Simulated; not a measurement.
# Ag2Mn2S4, r2SCAN: a self-consistent calculation at fixed positions

Program: an electronic-structure code (development build), plane waves with its own PAW datasets. The cell is a known structure type with other elements put in, at an estimated volume. It was generated, and needn't be a real material.

## Input

Lengths are in Å, energies in eV and positions fractional. Keys for the starting density, mixing and convergence are left out.

```yaml
crystal:
  lattice:
    - [0.0, 5.49732079, 0.0]
    - [5.49732079, 0.0, 0.0]
    - [2.74866039, 2.74866039, -5.48402565]
  atoms:
    - { symbol: Ag, position: [0.0, 0.0, 0.0] }
    - { symbol: Ag, position: [0.75, 0.25, 0.5] }
    - { symbol: Mn, position: [0.5, 0.5, 0.0] }
    - { symbol: Mn, position: [0.25, 0.75, 0.5] }
    - { symbol: S, position: [0.375, 0.4107, 0.75] }
    - { symbol: S, position: [0.5893, 0.125, 0.25] }
    - { symbol: S, position: [0.875, 0.8393, 0.75] }
    - { symbol: S, position: [0.1607, 0.625, 0.25] }
kpoints:
  mp_grid: { grid: [4, 4, 4], shift: [0.0, 0.0, 0.5] }
magnetization:
  spin_polarized: true
scf:
  occupations: { method: gaussian, width: 0.159 }
hamiltonian:
  pseudopotentials: { kind: paw }
  xc: r2scan
basis:
  ecutwfc: 500
```

## Result

- Free energy: -26643.5746 eV per cell, -3330.4468 eV per atom (its zero depends on the PAW datasets)
- Energy extrapolated to zero smearing: -26643.5550 eV per cell
- Valence electrons: 92
- k-points at the start of the run: 11
- Spin: collinear
- Total spin moment of the cell: about 8.0 μB

Electrons near each atom are the smooth valence density's integral over a sphere (radii in Å: Ag 1.40, Mn 1.40, S 1.32). The spheres may overlap, only waves up to 11 Å⁻¹ are summed, and the values aren't ionic charges. The spin moments are the program's own, from other spheres that don't overlap.

| Atom | Electrons | Spin moment, μB |
|---|---|---|
| Ag 1 | 18.10 | -0.04 |
| Ag 2 | 18.10 | -0.04 |
| Mn 3 | 14.50 | 3.66 |
| Mn 4 | 14.50 | 3.66 |
| S 5 | 5.51 | -0.06 |
| S 6 | 5.51 | -0.06 |
| S 7 | 5.51 | -0.06 |
| S 8 | 5.51 | -0.06 |

Long-wave Fourier components of the smooth valence density, as its integral over the cell times exp(-iG·r), in electrons:

| h k l | d, Å | Re | Im |
|---|---|---|---|
| 0 1 1 | 4.915 | 1.96 | 1.96 |
| 1 0 1 | 4.915 | 1.96 | -1.96 |
| 0 1 0 | 4.915 | 1.96 | -1.96 |
| 1 0 0 | 4.915 | 1.96 | 1.96 |
| 1 1 2 | 3.171 | 47.4 | -11.2 |
| 1 -1 1 | 3.171 | 47.4 | 11.2 |
| 1 -1 -1 | 3.171 | 47.4 | -11.2 |
| 1 1 0 | 3.171 | 47.4 | 11.2 |
| 0 1 2 | 3.044 | 3.28 | -3.28 |
| 0 1 -1 | 3.044 | 3.28 | 3.28 |
| 1 0 2 | 3.044 | 3.28 | 3.28 |
| 1 0 -1 | 3.044 | 3.28 | -3.28 |
| 0 2 1 | 2.749 | 34.8 | 0.00 |
| 2 0 1 | 2.749 | 34.8 | 0.00 |

This state isn't known to be the ground state.
